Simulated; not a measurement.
# Ag2F2O2, HSE06: a self-consistent calculation at fixed positions

Program: an electronic-structure code (development build), plane waves with its own PAW datasets. The cell is a known structure type with other elements put in, then strained and with its atoms displaced. It was generated, and needn't be a real material.

## Input

Lengths are in Å, energies in eV and positions fractional. Keys for the starting density, mixing and convergence are left out.

```yaml
crystal:
  lattice:
    - [3.395402, -0.010862, 0.017488]
    - [-0.010862, 3.38812, -0.02092]
    - [0.029025, -0.034721, 5.843265]
  atoms:
    - { symbol: Ag, position: [0.005944, 0.484503, 0.201324] }
    - { symbol: Ag, position: [0.522506, 0.997437, 0.789] }
    - { symbol: F, position: [0.974049, 0.498202, 0.657548] }
    - { symbol: F, position: [0.504858, 0.02072, 0.336996] }
    - { symbol: O, position: [0.035251, 0.038282, 0.994486] }
    - { symbol: O, position: [0.476697, 0.498348, 0.998386] }
kpoints:
  mp_grid: { grid: [4, 4, 2], shift: [0, 0, 0] }
magnetization:
  spin_polarized: false
scf:
  occupations: { method: fermi_dirac }
hamiltonian:
  pseudopotentials: { kind: paw }
  xc: hse06
basis:
  ecutwfc: 420
```

## Result

The hybrid ran on the mesh above. Its free energy and density were then corrected to a 5×5×3 mesh, by adding the change that a PBE run showed between the two meshes.

- Free energy: -17925.3473 eV per cell, -2987.5579 eV per atom (its zero depends on the PAW datasets)
- Valence electrons: 64
- k-points at the start of the run: 20
- Spin: not polarised

Electrons near each atom are the smooth valence density's integral over a sphere (radii in Å: Ag 1.40, F 0.96, O 0.95). The spheres may overlap, only waves up to 11 Å⁻¹ are summed, and the values aren't ionic charges.

| Atom | Electrons |
|---|---|
| Ag 1 | 18.23 |
| Ag 2 | 18.12 |
| F 3 | 6.69 |
| F 4 | 6.69 |
| O 5 | 5.57 |
| O 6 | 5.55 |

Long-wave Fourier components of the smooth valence density, as its integral over the cell times exp(-iG·r), in electrons:

| h k l | d, Å | Re | Im |
|---|---|---|---|
| 0 0 1 | 5.843 | 13.0 | 0.42 |
| 1 0 0 | 3.395 | -0.03 | 0.80 |
| 0 1 0 | 3.388 | -0.13 | -3.11 |
| 1 0 1 | 2.949 | -2.11 | -16.2 |
| 0 1 -1 | 2.946 | 1.20 | -15.5 |
| 1 0 -1 | 2.923 | 3.26 | 12.4 |
| 0 0 2 | 2.921 | -16.9 | -1.02 |
| 0 1 1 | 2.916 | -2.50 | 13.5 |
| 1 -1 0 | 2.406 | -22.9 | 2.43 |
| 1 1 0 | 2.391 | -23.1 | -0.47 |
| 1 -1 1 | 2.237 | 6.13 | 1.96 |
| 0 1 -2 | 2.226 | -1.03 | -18.1 |
| 1 0 2 | 2.226 | 0.59 | -20.3 |
| 1 1 -1 | 2.214 | 6.24 | -0.92 |

This state isn't known to be the ground state.
